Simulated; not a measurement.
# Ir2Te4Se4I4As4, r2SCAN: a self-consistent calculation at fixed positions

Program: an electronic-structure code (development build), plane waves with its own PAW datasets. The cell is a stack of two films. It was generated, and needn't be a real material.

## Input

Lengths are in Å, energies in eV and positions fractional. Keys for the starting density, mixing and convergence are left out.

```yaml
crystal:
  lattice:
    - [8.777439, -0.00069, -0.001416]
    - [-0.00033, 4.200625, 0.000899]
    - [-0.002411, 0.003197, 14.946289]
  atoms:
    - { symbol: Ir, position: [0.971758, 0.649911, 0.047769] }
    - { symbol: Ir, position: [0.444256, 0.135247, 0.038232] }
    - { symbol: Te, position: [0.255386, 0.647344, 0.032832] }
    - { symbol: Te, position: [0.997001, 0.141028, 0.174428] }
    - { symbol: Te, position: [0.679623, 0.607198, 0.041762] }
    - { symbol: Te, position: [0.453915, 0.103686, 0.220975] }
    - { symbol: Se, position: [0.010803, 0.103594, 0.594988] }
    - { symbol: Se, position: [0.313044, 0.559355, 0.692444] }
    - { symbol: Se, position: [0.845038, 0.0076, 0.346054] }
    - { symbol: Se, position: [0.483905, 0.526716, 0.932048] }
    - { symbol: I, position: [0.188003, 0.529656, 0.415228] }
    - { symbol: I, position: [0.1158, 0.029855, 0.859034] }
    - { symbol: I, position: [0.640821, 0.532357, 0.527498] }
    - { symbol: I, position: [0.672668, 0.069859, 0.746131] }
    - { symbol: As, position: [0.268499, 0.208344, 0.584095] }
    - { symbol: As, position: [0.036902, 0.681703, 0.713982] }
    - { symbol: As, position: [0.585882, 0.908975, 0.382386] }
    - { symbol: As, position: [0.731224, 0.430462, 0.906103] }
kpoints:
  mp_grid: { grid: [2, 4, 2], shift: [0.5, 0.5, 0.5] }
magnetization:
  spin_polarized: false
scf:
  occupations: { method: fermi_dirac }
  lower_state_search: "off"
hamiltonian:
  pseudopotentials: { kind: paw }
  xc: r2scan
basis:
  ecutwfc: 500
```

## Result

- Free energy: -123351.6931 eV per cell, -6852.8718 eV per atom (its zero depends on the PAW datasets)
- Energy extrapolated to zero smearing: -123351.5250 eV per cell
- Valence electrons: 290
- k-points at the start of the run: 8
- Spin: not polarised

Electrons near each atom are the smooth valence density's integral over a sphere (radii in Å: Ir 1.40, Te 1.40, Se 1.40, I 1.40, As 1.40). The spheres may overlap, only waves up to 11 Å⁻¹ are summed, and the values aren't ionic charges.

| Atom | Electrons |
|---|---|
| Ir 1 | 15.91 |
| Ir 2 | 16.08 |
| Te 3 | 14.26 |
| Te 4 | 13.87 |
| Te 5 | 14.50 |
| Te 6 | 13.96 |
| Se 7 | 15.02 |
| Se 8 | 15.10 |
| Se 9 | 14.83 |
| Se 10 | 15.61 |
| I 11 | 15.01 |
| I 12 | 15.07 |
| I 13 | 15.02 |
| I 14 | 15.06 |
| As 15 | 14.07 |
| As 16 | 13.77 |
| As 17 | 13.77 |
| As 18 | 14.43 |

Long-wave Fourier components of the smooth valence density, as its integral over the cell times exp(-iG·r), in electrons:

| h k l | d, Å | Re | Im |
|---|---|---|---|
| 0 0 1 | 14.946 | 23.8 | 15.6 |
| 1 0 0 | 8.777 | -4.07 | -6.85 |
| 1 0 -1 | 7.570 | -24.9 | -2.67 |
| 1 0 1 | 7.568 | -0.21 | 12.9 |
| 0 0 2 | 7.473 | 33.4 | -13.1 |
| 1 0 -2 | 5.691 | 7.34 | 14.3 |
| 1 0 2 | 5.689 | -45.8 | -17.0 |
| 0 0 3 | 4.982 | 41.5 | -16.1 |
| 2 0 0 | 4.389 | 11.6 | -27.6 |
| 1 0 -3 | 4.333 | -12.5 | 3.25 |
| 1 0 3 | 4.332 | -6.55 | -11.9 |
| 2 0 -1 | 4.211 | -3.91 | 37.2 |
| 2 0 1 | 4.211 | 46.7 | -5.62 |
| 0 1 0 | 4.201 | -3.64 | -2.62 |

This state isn't known to be the ground state.
